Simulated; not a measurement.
# C2Cl2O4Pb2, a composed functional: a self-consistent calculation at fixed positions

Program: an electronic-structure code (development build), plane waves with its own PAW datasets. The cell is a slab in vacuum. It was generated, and needn't be a real material.

## Input

Lengths are in Å, energies in eV and positions fractional. Keys for the starting density, mixing and convergence are left out.

```yaml
crystal:
  lattice:
    - [9.044498, 0.0, 0.0]
    - [0.013733, 4.084688, 0.0]
    - [0.0, 0.0, 11.975835]
  atoms:
    - { symbol: C, position: [0.515223, 0.613338, 0.121138] }
    - { symbol: C, position: [0.529461, 0.315962, 0.215114] }
    - { symbol: Cl, position: [0.890784, 0.258955, 0.091093] }
    - { symbol: Cl, position: [0.152357, 0.66972, 0.246377] }
    - { symbol: O, position: [0.629964, 0.765607, 0.11528] }
    - { symbol: O, position: [0.393947, 0.669874, 0.066962] }
    - { symbol: O, position: [0.41791, 0.177985, 0.225509] }
    - { symbol: O, position: [0.639744, 0.27516, 0.265845] }
    - { symbol: Pb, position: [0.805931, 0.723521, 0.265352] }
    - { symbol: Pb, position: [0.228013, 0.215052, 0.075887] }
kpoints:
  mp_grid: { grid: [2, 5, 1], shift: [0.0, 0.5, 0.0] }
magnetization:
  spin_polarized: false
scf:
  occupations: { method: fermi_dirac }
  lower_state_search: "off"
hamiltonian:
  pseudopotentials: { kind: paw }
  xc: { exchange: b88, correlation: pbe }
basis:
  ecutwfc: 420
```

## Result

- Free energy: -28844.5277 eV per cell, -2884.4528 eV per atom (its zero depends on the PAW datasets)
- Energy extrapolated to zero smearing: -28844.5277 eV per cell
- Valence electrons: 74
- k-points at the start of the run: 6
- Spin: not polarised

Electrons near each atom are the smooth valence density's integral over a sphere (radii in Å: C 1.06, Cl 1.28, O 0.95, Pb 1.40). The spheres may overlap, only waves up to 11 Å⁻¹ are summed, and the values aren't ionic charges.

| Atom | Electrons |
|---|---|
| C 1 | 5.55 |
| C 2 | 6.32 |
| Cl 3 | 6.17 |
| Cl 4 | 6.17 |
| O 5 | 6.01 |
| O 6 | 5.91 |
| O 7 | 6.11 |
| O 8 | 6.12 |
| Pb 9 | 11.78 |
| Pb 10 | 11.78 |

Long-wave Fourier components of the smooth valence density, as its integral over the cell times exp(-iG·r), in electrons:

| h k l | d, Å | Re | Im |
|---|---|---|---|
| 0 0 1 | 11.976 | 30.1 | -54.1 |
| 1 0 0 | 9.044 | -9.70 | 1.39 |
| 1 0 1 | 7.217 | 1.02 | -1.31 |
| 1 0 -1 | 7.217 | -11.9 | -16.5 |
| 0 0 2 | 5.988 | -17.4 | -28.0 |
| 1 0 2 | 4.993 | -4.17 | -6.31 |
| 1 0 -2 | 4.993 | 10.2 | -21.0 |
| 2 0 0 | 4.522 | -9.94 | 1.62 |
| 2 0 1 | 4.231 | -3.30 | 8.88 |
| 2 0 -1 | 4.231 | -2.42 | -3.98 |
| 0 1 0 | 4.085 | -5.82 | -1.33 |
| 0 0 3 | 3.992 | -2.46 | 0.23 |
| 0 1 1 | 3.866 | -0.52 | 0.34 |
| 0 1 -1 | 3.866 | -2.42 | -9.07 |

This state isn't known to be the ground state.
